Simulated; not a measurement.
# P2Co2Nb8, PBE: a self-consistent calculation at fixed positions

Program: an electronic-structure code (development build), plane waves with its own PAW datasets. The cell is disordered. It was generated, and needn't be a real material.

## Input

Lengths are in Å, energies in eV and positions fractional. Keys for the starting density, mixing and convergence are left out.

```yaml
crystal:
  lattice:
    - [5.2512, 0.235181, -0.575676]
    - [-1.377111, 6.458899, 0.058443]
    - [0.047379, 0.462805, 5.665525]
  atoms:
    - { symbol: P, position: [0.753339, 0.288311, 0.423651] }
    - { symbol: P, position: [0.478468, 0.391255, 0.600397] }
    - { symbol: Co, position: [0.717888, 0.459202, 0.07713] }
    - { symbol: Co, position: [0.000421, 0.889011, 0.616738] }
    - { symbol: Nb, position: [0.382001, 0.025975, 0.387076] }
    - { symbol: Nb, position: [0.791793, 0.099607, 0.031367] }
    - { symbol: Nb, position: [0.292236, 0.129019, 0.880274] }
    - { symbol: Nb, position: [0.633667, 0.69993, 0.368176] }
    - { symbol: Nb, position: [0.492195, 0.746776, 0.891786] }
    - { symbol: Nb, position: [0.164791, 0.37099, 0.26356] }
    - { symbol: Nb, position: [0.054589, 0.77425, 0.098268] }
    - { symbol: Nb, position: [0.029588, 0.447401, 0.738968] }
kpoints:
  mp_grid: { grid: [4, 3, 3], shift: [0.0, 0.0, 0.0] }
magnetization:
  spin_polarized: false
scf:
  occupations: { method: fermi_dirac }
  lower_state_search: "off"
hamiltonian:
  pseudopotentials: { kind: paw }
  xc: pbe
basis:
  ecutwfc: 420
```

## Result

- Free energy: -48178.8121 eV per cell, -4014.9010 eV per atom (its zero depends on the PAW datasets)
- Energy extrapolated to zero smearing: -48178.5832 eV per cell
- Valence electrons: 148
- k-points at the start of the run: 19
- Spin: not polarised

Electrons near each atom are the smooth valence density's integral over a sphere (radii in Å: P 1.39, Co 1.39, Nb 1.40). The spheres may overlap, only waves up to 11 Å⁻¹ are summed, and the values aren't ionic charges.

| Atom | Electrons |
|---|---|
| P 1 | 5.54 |
| P 2 | 5.42 |
| Co 3 | 17.32 |
| Co 4 | 16.69 |
| Nb 5 | 11.67 |
| Nb 6 | 11.64 |
| Nb 7 | 11.75 |
| Nb 8 | 11.65 |
| Nb 9 | 11.48 |
| Nb 10 | 11.72 |
| Nb 11 | 11.67 |
| Nb 12 | 11.51 |

Long-wave Fourier components of the smooth valence density, as its integral over the cell times exp(-iG·r), in electrons:

| h k l | d, Å | Re | Im |
|---|---|---|---|
| 0 1 0 | 6.497 | 0.28 | 4.38 |
| 0 0 1 | 5.643 | 14.1 | -5.48 |
| 1 0 0 | 5.197 | 9.07 | 3.94 |
| 0 1 1 | 4.421 | -12.3 | 3.19 |
| 1 -1 0 | 4.412 | 6.68 | -15.3 |
| 0 1 -1 | 4.116 | -5.71 | -14.4 |
| 1 0 -1 | 3.994 | -11.6 | 0.81 |
| 1 1 0 | 3.779 | -3.07 | -13.3 |
| 1 -1 -1 | 3.698 | -8.85 | -2.54 |
| 1 0 1 | 3.673 | 5.96 | 19.7 |
| 1 -1 1 | 3.289 | -10.9 | 1.97 |
| 0 2 0 | 3.249 | 6.24 | 15.1 |
| 1 1 -1 | 3.168 | 12.2 | -11.9 |
| 1 1 1 | 3.113 | 1.55 | -5.29 |

This state isn't known to be the ground state.
